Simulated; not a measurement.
# Sn3, r2SCAN: a self-consistent calculation at fixed positions

Program: an electronic-structure code (development build), plane waves with its own PAW datasets. The cell is a crystal's, with a point defect. It was generated, and needn't be a real material.

## Input

Lengths are in Å, energies in eV and positions fractional. Keys for the starting density, mixing and convergence are left out.

```yaml
crystal:
  lattice:
    - [4.655271, 0.014491, 0.023715]
    - [0.014491, 4.76448, -0.046083]
    - [0.023715, -0.046083, 4.74121]
  atoms:
    - { symbol: Sn, position: [0.975732, 0.489575, 0.49383] }
    - { symbol: Sn, position: [0.502122, 0.983063, 0.517664] }
    - { symbol: Sn, position: [0.498839, 0.48034, 0.991419] }
kpoints:
  mp_grid: { grid: [4, 4, 4], shift: [0.0, 0.5, 0.5] }
magnetization:
  spin_polarized: false
scf:
  occupations: { method: fermi_dirac, width: 0.0293 }
  lower_state_search: "off"
hamiltonian:
  pseudopotentials: { kind: paw }
  xc: r2scan
basis:
  ecutwfc: 500
```

## Result

- Free energy: -18114.8906 eV per cell, -6038.2969 eV per atom (its zero depends on the PAW datasets)
- Energy extrapolated to zero smearing: -18114.8874 eV per cell
- Valence electrons: 42
- k-points at the start of the run: 32
- Spin: not polarised

Electrons near each atom are the smooth valence density's integral over a sphere (radii in Å: Sn 1.40). The spheres may overlap, only waves up to 11 Å⁻¹ are summed, and the values aren't ionic charges.

| Atom | Electrons |
|---|---|
| Sn 1 | 12.07 |
| Sn 2 | 12.05 |
| Sn 3 | 12.05 |

Long-wave Fourier components of the smooth valence density, as its integral over the cell times exp(-iG·r), in electrons:

| h k l | d, Å | Re | Im |
|---|---|---|---|
| 0 1 0 | 4.764 | -10.8 | -0.90 |
| 0 0 1 | 4.740 | -10.8 | 1.36 |
| 1 0 0 | 4.655 | -10.8 | 1.69 |
| 0 1 -1 | 3.393 | -8.69 | -2.31 |
| 1 1 0 | 3.340 | -8.65 | -1.58 |
| 1 0 1 | 3.338 | -8.71 | -3.32 |
| 0 1 1 | 3.328 | -8.70 | -0.60 |
| 1 -1 0 | 3.319 | -8.73 | -0.74 |
| 1 0 -1 | 3.305 | -8.72 | 0.27 |
| 1 -1 1 | 2.746 | 22.2 | -1.24 |
| 1 1 -1 | 2.738 | 22.1 | 3.42 |
| 1 1 1 | 2.722 | 21.9 | 3.11 |
| 1 -1 -1 | 2.693 | 21.9 | -0.95 |
| 0 2 0 | 2.382 | 18.9 | 3.78 |

This state isn't known to be the ground state.
